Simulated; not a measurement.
# La2F6, PBE with spin-orbit coupling: a self-consistent calculation at fixed positions

Program: an electronic-structure code (development build), plane waves with its own PAW datasets. The cell matches entry 9009994 of the Crystallography Open Database, at 0.981 times its volume per atom.

## Input

Lengths are in Å, energies in eV and positions fractional. Keys for the starting density, mixing and convergence are left out.

```yaml
crystal:
  lattice:
    - [2.061095, 3.569918, 0.0]
    - [-2.061095, 3.569918, 0.0]
    - [0.0, 0.0, 7.308241]
  atoms:
    - { symbol: La, position: [0.33333, 0.33334, 0.25] }
    - { symbol: La, position: [0.66666, 0.66667, 0.75] }
    - { symbol: F, position: [0.0, 0.0, 0.25] }
    - { symbol: F, position: [0.0, 0.0, 0.75] }
    - { symbol: F, position: [0.33333, 0.33334, 0.57] }
    - { symbol: F, position: [0.66666, 0.66667, 0.07] }
    - { symbol: F, position: [0.33333, 0.33334, 0.93] }
    - { symbol: F, position: [0.66667, 0.66667, 0.43] }
kpoints:
  mp_grid: { grid: [5, 5, 3], shift: [0.0, 0.0, 0.0] }
magnetization:
  noncollinear: true
  spin_orbit: true
scf:
  occupations: { method: fermi_dirac }
hamiltonian:
  pseudopotentials: { kind: paw_fr }
  xc: pbe
basis:
  ecutwfc: 420
```

## Result

- Free energy: -17377.1572 eV per cell, -2172.1446 eV per atom (its zero depends on the PAW datasets)
- Energy extrapolated to zero smearing: -17377.1572 eV per cell
- Valence electrons: 64
- k-points at the start of the run: 10
- Spin: spinor wavefunctions, with every site's spin moment under 0.01 μB

Electrons near each atom are the smooth valence density's integral over a sphere (radii in Å: La 1.40, F 0.96). The spheres may overlap, only waves up to 11 Å⁻¹ are summed, and the values aren't ionic charges.

| Atom | Electrons |
|---|---|
| La 1 | 8.15 |
| La 2 | 8.15 |
| F 3 | 6.76 |
| F 4 | 6.76 |
| F 5 | 6.73 |
| F 6 | 6.73 |
| F 7 | 6.73 |
| F 8 | 6.73 |

Long-wave Fourier components of the smooth valence density, as its integral over the cell times exp(-iG·r), in electrons:

| h k l | d, Å | Re | Im |
|---|---|---|---|
| 0 0 2 | 3.654 | -7.25 | 0.00 |
| 0 1 0 | 3.570 | -5.22 | 0.00 |
| 1 0 0 | 3.570 | -5.22 | 0.00 |
| 1 1 0 | 3.570 | -5.22 | 0.00 |
| 0 1 1 | 3.208 | 0.66 | 0.00 |
| 0 1 -1 | 3.208 | -0.66 | 0.00 |
| 1 0 1 | 3.208 | 0.66 | 0.00 |
| 1 0 -1 | 3.208 | -0.66 | 0.00 |
| 1 1 1 | 3.208 | -0.66 | 0.00 |
| 1 1 -1 | 3.208 | 0.66 | 0.00 |
| 0 1 2 | 2.554 | -13.4 | 0.00 |
| 0 1 -2 | 2.554 | -13.4 | 0.00 |
| 1 0 2 | 2.554 | -13.4 | 0.00 |
| 1 0 -2 | 2.554 | -13.4 | 0.00 |

This state isn't known to be the ground state.
